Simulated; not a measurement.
# Si2Ti6B, a composed functional: a self-consistent calculation at fixed positions

Program: an electronic-structure code (development build), plane waves with its own PAW datasets. The cell is strained, with displaced atoms. It was generated, and needn't be a real material.

## Input

Lengths are in Å, energies in eV and positions fractional. Keys for the starting density, mixing and convergence are left out.

```yaml
crystal:
  lattice:
    - [3.447979, 5.914189, 0.004622]
    - [-3.437769, 5.908294, 0.012521]
    - [-0.003876, 0.004857, 3.368443]
  atoms:
    - { symbol: Si, position: [0.336804, 0.335504, 0.491557] }
    - { symbol: Si, position: [0.661995, 0.669516, 0.491401] }
    - { symbol: Ti, position: [0.589348, 0.41367, 0.003541] }
    - { symbol: Ti, position: [0.398838, 0.008731, 0.979252] }
    - { symbol: Ti, position: [0.015108, 0.595319, 0.006046] }
    - { symbol: Ti, position: [0.245562, 0.747108, 0.50054] }
    - { symbol: Ti, position: [0.761294, 0.006259, 0.512974] }
    - { symbol: Ti, position: [0.980699, 0.250406, 0.502089] }
    - { symbol: B, position: [0.008717, 0.99386, 0.996451] }
kpoints:
  mp_grid: { grid: [2, 2, 4], shift: [0, 0, 0] }
magnetization:
  spin_polarized: false
scf:
  occupations: { method: fermi_dirac }
hamiltonian:
  pseudopotentials: { kind: paw }
  xc: { preset: r2scan0, exx: 0.09 }
basis:
  ecutwfc: 500
```

## Result

The hybrid ran on the mesh above. Its free energy and density were then corrected to a 3×3×5 mesh, by adding the change that an r2SCAN run showed between the two meshes.

- Free energy: -16463.4425 eV per cell, -1829.2714 eV per atom (its zero depends on the PAW datasets)
- Valence electrons: 83
- k-points at the start of the run: 12
- Spin: not polarised

Electrons near each atom are the smooth valence density's integral over a sphere (radii in Å: Si 1.40, Ti 1.40, B 1.15). The spheres may overlap, only waves up to 11 Å⁻¹ are summed, and the values aren't ionic charges.

| Atom | Electrons |
|---|---|
| Si 1 | 3.67 |
| Si 2 | 3.58 |
| Ti 3 | 10.93 |
| Ti 4 | 10.82 |
| Ti 5 | 10.86 |
| Ti 6 | 11.04 |
| Ti 7 | 10.97 |
| Ti 8 | 10.96 |
| B 9 | 2.81 |

Long-wave Fourier components of the smooth valence density, as its integral over the cell times exp(-iG·r), in electrons:

| h k l | d, Å | Re | Im |
|---|---|---|---|
| 1 0 0 | 5.955 | 3.95 | -0.56 |
| 0 1 0 | 5.946 | 2.63 | -0.34 |
| 1 1 0 | 5.911 | 6.16 | 1.24 |
| 1 -1 0 | 3.443 | -13.6 | -0.37 |
| 2 1 0 | 3.423 | -10.2 | 3.14 |
| 1 2 0 | 3.418 | -14.2 | -0.80 |
| 0 0 1 | 3.368 | -1.38 | 1.21 |
| 2 0 0 | 2.977 | 5.43 | 1.19 |
| 0 2 0 | 2.973 | 6.28 | -1.78 |
| 2 2 0 | 2.956 | 4.76 | -0.22 |
| 0 1 1 | 2.935 | -9.29 | 2.23 |
| 1 0 -1 | 2.933 | -10.0 | -1.31 |
| 1 0 1 | 2.931 | -9.92 | -2.62 |
| 1 1 1 | 2.930 | -10.5 | -0.35 |

This state isn't known to be the ground state.
